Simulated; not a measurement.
# NbFeF6, PBEsol: a self-consistent calculation at fixed positions

Program: an electronic-structure code (development build), plane waves with its own PAW datasets. The cell is a known structure type with other elements put in, at an estimated volume. It was generated, and needn't be a real material.

## Input

Lengths are in Å, energies in eV and positions fractional. Keys for the starting density, mixing and convergence are left out.

```yaml
crystal:
  lattice:
    - [0.0, 5.51061547, 0.0]
    - [5.51061547, 0.0, 0.0]
    - [2.75530723, 2.75530723, -4.20393051]
  atoms:
    - { symbol: Nb, position: [0.0, 0.0, 0.0], spin: 1, spin_axis: [0.36538, 0.74545, -0.55749] }
    - { symbol: Fe, position: [0.5, 0.5, 0.0], spin: 4, spin_axis: [-0.54803, 0.02203, 0.83617] }
    - { symbol: F, position: [0.244, 0.244, 0.0] }
    - { symbol: F, position: [0.244, 0.756, 0.0] }
    - { symbol: F, position: [0.756, 0.756, 0.0] }
    - { symbol: F, position: [0.756, 0.244, 0.0] }
    - { symbol: F, position: [0.216, 0.216, 0.568] }
    - { symbol: F, position: [0.784, 0.784, 0.432] }
kpoints:
  mp_grid: { grid: [4, 4, 4], shift: [0.0, 0.0, 0.5] }
magnetization:
  noncollinear: true
  spin_orbit: false
scf:
  occupations: { method: fermi_dirac }
hamiltonian:
  pseudopotentials: { kind: paw }
  xc: pbesol
basis:
  ecutwfc: 420
```

## Result

- Free energy: -13750.0336 eV per cell, -1718.7542 eV per atom (its zero depends on the PAW datasets)
- Energy extrapolated to zero smearing: -13749.9637 eV per cell
- Valence electrons: 71
- k-points at the start of the run: 11
- Spin: spinor wavefunctions
- Total spin moment of the cell: about (-1.6, 0.1, 2.5) μB

Electrons near each atom are the smooth valence density's integral over a sphere (radii in Å: Nb 1.40, Fe 1.40, F 0.96). The spheres may overlap, only waves up to 11 Å⁻¹ are summed, and the values aren't ionic charges. The spin moments are the program's own, under a smooth weight round each atom that overlaps its neighbours', so an atom can show some of a neighbour's spin and they needn't add up to the total.

| Atom | Electrons | Spin moment (x, y, z), μB |
|---|---|---|
| Nb 1 | 12.92 | 0.20, -0.01, -0.31 |
| Fe 2 | 15.48 | -1.74, 0.08, 2.65 |
| F 3 | 6.78 | -0.06, 0.00, 0.09 |
| F 4 | 6.78 | -0.06, 0.00, 0.09 |
| F 5 | 6.78 | -0.06, 0.00, 0.09 |
| F 6 | 6.78 | -0.06, 0.00, 0.09 |
| F 7 | 6.78 | 0.00, 0.00, 0.00 |
| F 8 | 6.78 | 0.00, 0.00, 0.00 |

Long-wave Fourier components of the smooth valence density, as its integral over the cell times exp(-iG·r), in electrons:

| h k l | d, Å | Re | Im |
|---|---|---|---|
| 0 1 0 | 4.609 | -0.55 | 0.00 |
| 0 1 1 | 4.609 | -0.55 | 0.00 |
| 1 0 0 | 4.609 | -0.55 | 0.00 |
| 1 0 1 | 4.609 | -0.55 | 0.00 |
| 0 0 1 | 4.204 | 35.3 | 0.00 |
| 1 -1 0 | 3.897 | 33.2 | 0.00 |
| 1 1 1 | 3.897 | 33.2 | 0.00 |
| 1 1 0 | 2.858 | 7.74 | 0.00 |
| 1 1 2 | 2.858 | 7.74 | 0.00 |
| 1 -1 1 | 2.858 | 7.74 | 0.00 |
| 1 -1 -1 | 2.858 | 7.74 | 0.00 |
| 0 2 1 | 2.755 | 6.55 | 0.00 |
| 2 0 1 | 2.755 | 6.55 | 0.00 |
| 0 1 2 | 2.498 | -9.89 | 0.00 |

This state isn't known to be the ground state.
